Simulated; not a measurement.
# RbAs4O6Br, PBE: a self-consistent calculation at fixed positions

Program: an electronic-structure code (development build), plane waves with its own PAW datasets. The cell is a slab in vacuum. It was generated, and needn't be a real material.

## Input

Lengths are in Å, energies in eV and positions fractional. Keys for the starting density, mixing and convergence are left out.

```yaml
crystal:
  lattice:
    - [5.348084, 0.0, 0.0]
    - [-0.211947, 9.20473, 0.0]
    - [0.0, 0.0, 21.11427353]
  atoms:
    - { symbol: Rb, position: [0.405729, 0.513669, 0.56292747] }
    - { symbol: As, position: [0.936972, 0.206942, 0.50140576] }
    - { symbol: As, position: [0.417062, 0.201366, 0.42620463] }
    - { symbol: As, position: [0.939077, 0.775943, 0.51050563] }
    - { symbol: As, position: [0.413757, 0.768043, 0.42296781] }
    - { symbol: O, position: [0.166324, 0.308635, 0.46513919] }
    - { symbol: O, position: [0.937543, 0.289478, 0.56806827] }
    - { symbol: O, position: [0.665177, 0.306654, 0.45799114] }
    - { symbol: O, position: [0.678909, 0.676597, 0.4642005] }
    - { symbol: O, position: [0.933718, 0.680082, 0.5770322] }
    - { symbol: O, position: [0.192208, 0.683393, 0.46330509] }
    - { symbol: Br, position: [0.459218, 0.995572, 0.56918544] }
kpoints:
  mp_grid: { grid: [4, 2, 1], shift: [0.0, 0.0, 0.0] }
magnetization:
  spin_polarized: false
scf:
  occupations: { method: fermi_dirac }
hamiltonian:
  pseudopotentials: { kind: paw }
  xc: pbe
basis:
  ecutwfc: 420
```

## Result

- Free energy: -28875.1413 eV per cell, -2406.2618 eV per atom (its zero depends on the PAW datasets)
- Energy extrapolated to zero smearing: -28875.0989 eV per cell
- Valence electrons: 112
- k-points at the start of the run: 6
- Spin: not polarised

Electrons near each atom are the smooth valence density's integral over a sphere (radii in Å: Rb 1.40, As 1.40, O 0.95, Br 1.40). The spheres may overlap, only waves up to 11 Å⁻¹ are summed, and the values aren't ionic charges.

| Atom | Electrons |
|---|---|
| Rb 1 | 7.45 |
| As 2 | 15.77 |
| As 3 | 14.42 |
| As 4 | 15.05 |
| As 5 | 14.82 |
| O 6 | 5.78 |
| O 7 | 5.76 |
| O 8 | 5.68 |
| O 9 | 5.64 |
| O 10 | 5.69 |
| O 11 | 5.84 |
| Br 12 | 5.89 |

Long-wave Fourier components of the smooth valence density, as the integral over the cell of the density times exp(-iG·r), in electrons:

| h k l | d, Å | Re | Im |
|---|---|---|---|
| 0 0 1 | 21.114 | -104 | -6.18 |
| 0 0 2 | 10.557 | 83.6 | 11.3 |
| 0 1 0 | 9.205 | -2.77 | 0.98 |
| 0 1 1 | 8.438 | 1.79 | -2.96 |
| 0 1 -1 | 8.438 | 3.70 | 1.71 |
| 0 0 3 | 7.038 | -55.2 | -14.4 |
| 0 1 2 | 6.938 | -0.72 | 3.56 |
| 0 1 -2 | 6.938 | -4.41 | -4.08 |
| 0 1 3 | 5.591 | -0.57 | -2.60 |
| 0 1 -3 | 5.591 | 4.59 | 5.15 |
| 1 0 0 | 5.347 | 0.93 | -3.94 |
| 0 0 4 | 5.279 | 26.1 | 15.4 |
| 1 0 1 | 5.183 | -9.24 | 13.9 |
| 1 0 -1 | 5.183 | 2.79 | -8.78 |

This state isn't known to be the ground state.
